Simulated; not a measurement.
# SrTi2Sb2, LDA with spin-orbit coupling: a self-consistent calculation at fixed positions

Program: an electronic-structure code (development build), plane waves with its own PAW datasets. The cell is a known structure type with other elements put in, at an estimated volume. It was generated, and needn't be a real material.

## Input

Lengths are in Å, energies in eV and positions fractional. Keys for the starting density, mixing and convergence are left out.

```yaml
crystal:
  lattice:
    - [2.247333, 3.892492, 0.0]
    - [-2.247333, 3.892492, 0.0]
    - [0.0, 0.0, 7.465977]
  atoms:
    - { symbol: Sr, position: [0.0, 0.0, 0.0] }
    - { symbol: Ti, position: [0.3333, 0.3334, 0.6308], spin: 1, spin_axis: [0.0, 0.0, 1.0] }
    - { symbol: Ti, position: [0.6667, 0.6666, 0.3692], spin: 1, spin_axis: [0.0, 0.0, 1.0] }
    - { symbol: Sb, position: [0.3333, 0.3334, 0.2508] }
    - { symbol: Sb, position: [0.6667, 0.6666, 0.7492] }
kpoints:
  mp_grid: { grid: [5, 5, 3], shift: [0.0, 0.0, 0.0] }
magnetization:
  noncollinear: true
  spin_orbit: true
scf:
  occupations: { method: cold, width: 0.0739 }
hamiltonian:
  pseudopotentials: { kind: paw_fr }
  xc: lda
basis:
  ecutwfc: 420
```

## Result

- Free energy: -21024.0834 eV per cell, -4204.8167 eV per atom (its zero depends on the PAW datasets)
- Energy extrapolated to zero smearing: -21024.0810 eV per cell
- Valence electrons: 64
- k-points at the start of the run: 24
- Spin: spinor wavefunctions
- Total spin moment of the cell: about (0.0, 0.0, 1.9) μB

Electrons near each atom are the smooth valence density's integral over a sphere (radii in Å: Sr 1.40, Ti 1.40, Sb 1.40). The spheres may overlap, only waves up to 11 Å⁻¹ are summed, and the values aren't ionic charges. The spin moments are the program's own, under a smooth weight round each atom that overlaps its neighbours', so an atom can show some of a neighbour's spin and they needn't add up to the total.

| Atom | Electrons | Spin moment (x, y, z), μB |
|---|---|---|
| Sr 1 | 8.13 | 0.00, 0.00, 0.02 |
| Ti 2 | 10.78 | 0.00, 0.00, 0.61 |
| Ti 3 | 10.78 | 0.00, 0.00, 0.61 |
| Sb 4 | 13.41 | 0.00, 0.00, 0.00 |
| Sb 5 | 13.41 | 0.00, 0.00, 0.00 |

Long-wave Fourier components of the smooth valence density, as its integral over the cell times exp(-iG·r), in electrons:

| h k l | d, Å | Re | Im |
|---|---|---|---|
| 0 0 1 | 7.466 | -6.43 | 0.00 |
| 0 1 0 | 3.893 | -13.4 | 0.00 |
| 1 0 0 | 3.893 | -13.4 | 0.00 |
| 1 1 0 | 3.893 | -13.4 | 0.00 |
| 0 0 2 | 3.733 | -16.3 | 0.00 |
| 0 1 1 | 3.452 | 3.86 | 0.00 |
| 0 1 -1 | 3.452 | 17.9 | 0.00 |
| 1 0 1 | 3.452 | 3.85 | 0.00 |
| 1 0 -1 | 3.452 | 17.9 | 0.00 |
| 1 1 1 | 3.452 | 17.9 | 0.00 |
| 1 1 -1 | 3.452 | 3.85 | 0.00 |
| 0 1 2 | 2.694 | 1.34 | 0.00 |
| 0 1 -2 | 2.694 | 23.9 | 0.00 |
| 1 0 2 | 2.694 | 1.33 | 0.00 |

This state isn't known to be the ground state.
